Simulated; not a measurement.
# TiBr6Cs2, HSE06: a self-consistent calculation at fixed positions

Program: an electronic-structure code (development build), plane waves with its own PAW datasets. The cell is a known structure type with other elements put in, then strained and with its atoms displaced. It was generated, and needn't be a real material.

## Input

Lengths are in Å, energies in eV and positions fractional. Keys for the starting density, mixing and convergence are left out.

```yaml
crystal:
  lattice:
    - [0.15909, 5.14221, 5.09975]
    - [5.362231, -0.100908, 5.359748]
    - [5.295456, 5.335434, -0.034133]
  atoms:
    - { symbol: Ti, position: [0.034328, 0.994463, 0.977878] }
    - { symbol: Br, position: [0.800041, 0.239923, 0.225274] }
    - { symbol: Br, position: [0.226643, 0.77712, 0.245762] }
    - { symbol: Br, position: [0.2488, 0.768792, 0.796972] }
    - { symbol: Br, position: [0.707614, 0.262475, 0.795501] }
    - { symbol: Br, position: [0.276529, 0.270137, 0.723895] }
    - { symbol: Br, position: [0.730049, 0.79859, 0.215453] }
    - { symbol: Cs, position: [0.225066, 0.269252, 0.260557] }
    - { symbol: Cs, position: [0.71165, 0.774548, 0.761622] }
kpoints:
  mp_grid: { grid: [2, 2, 2], shift: [0, 0, 0] }
magnetization:
  spin_polarized: false
scf:
  occupations: { method: methfessel_paxton, width: 0.0148 }
hamiltonian:
  pseudopotentials: { kind: paw }
  xc: hse06
basis:
  ecutwfc: 420
```

## Result

The hybrid ran on the mesh above. Its free energy and density were then corrected to a 3×3×3 mesh, by adding the change that a PBE run showed between the two meshes.

- Free energy: -30573.7004 eV per cell, -3397.0778 eV per atom (its zero depends on the PAW datasets)
- Valence electrons: 72
- k-points at the start of the run: 8
- Spin: not polarised

Electrons near each atom are the smooth valence density's integral over a sphere (radii in Å: Ti 1.40, Br 1.40, Cs 1.40). The spheres may overlap, only waves up to 11 Å⁻¹ are summed, and the values aren't ionic charges.

| Atom | Electrons |
|---|---|
| Ti 1 | 10.93 |
| Br 2 | 6.13 |
| Br 3 | 6.14 |
| Br 4 | 6.30 |
| Br 5 | 6.10 |
| Br 6 | 6.08 |
| Br 7 | 6.11 |
| Cs 8 | 6.70 |
| Cs 9 | 6.71 |

Long-wave Fourier components of the smooth valence density, as its integral over the cell times exp(-iG·r), in electrons:

| h k l | d, Å | Re | Im |
|---|---|---|---|
| 0 1 0 | 6.238 | 13.0 | -0.24 |
| 0 0 1 | 6.132 | 14.8 | 0.92 |
| 1 1 1 | 6.082 | 11.8 | -0.97 |
| 1 0 0 | 5.839 | 8.76 | -2.38 |
| 1 0 1 | 5.282 | 7.75 | -3.70 |
| 0 1 1 | 5.245 | 8.63 | 2.21 |
| 1 1 0 | 5.237 | 7.98 | -1.03 |
| 0 1 -1 | 3.829 | 9.65 | 2.09 |
| 1 2 1 | 3.790 | 9.49 | 1.59 |
| 1 1 2 | 3.758 | 9.93 | 4.99 |
| 1 -1 0 | 3.686 | 8.34 | 0.56 |
| 1 0 -1 | 3.627 | 8.02 | 4.03 |
| 2 1 1 | 3.618 | 7.71 | -4.26 |
| 1 2 0 | 3.245 | 8.43 | -1.01 |

This state isn't known to be the ground state.
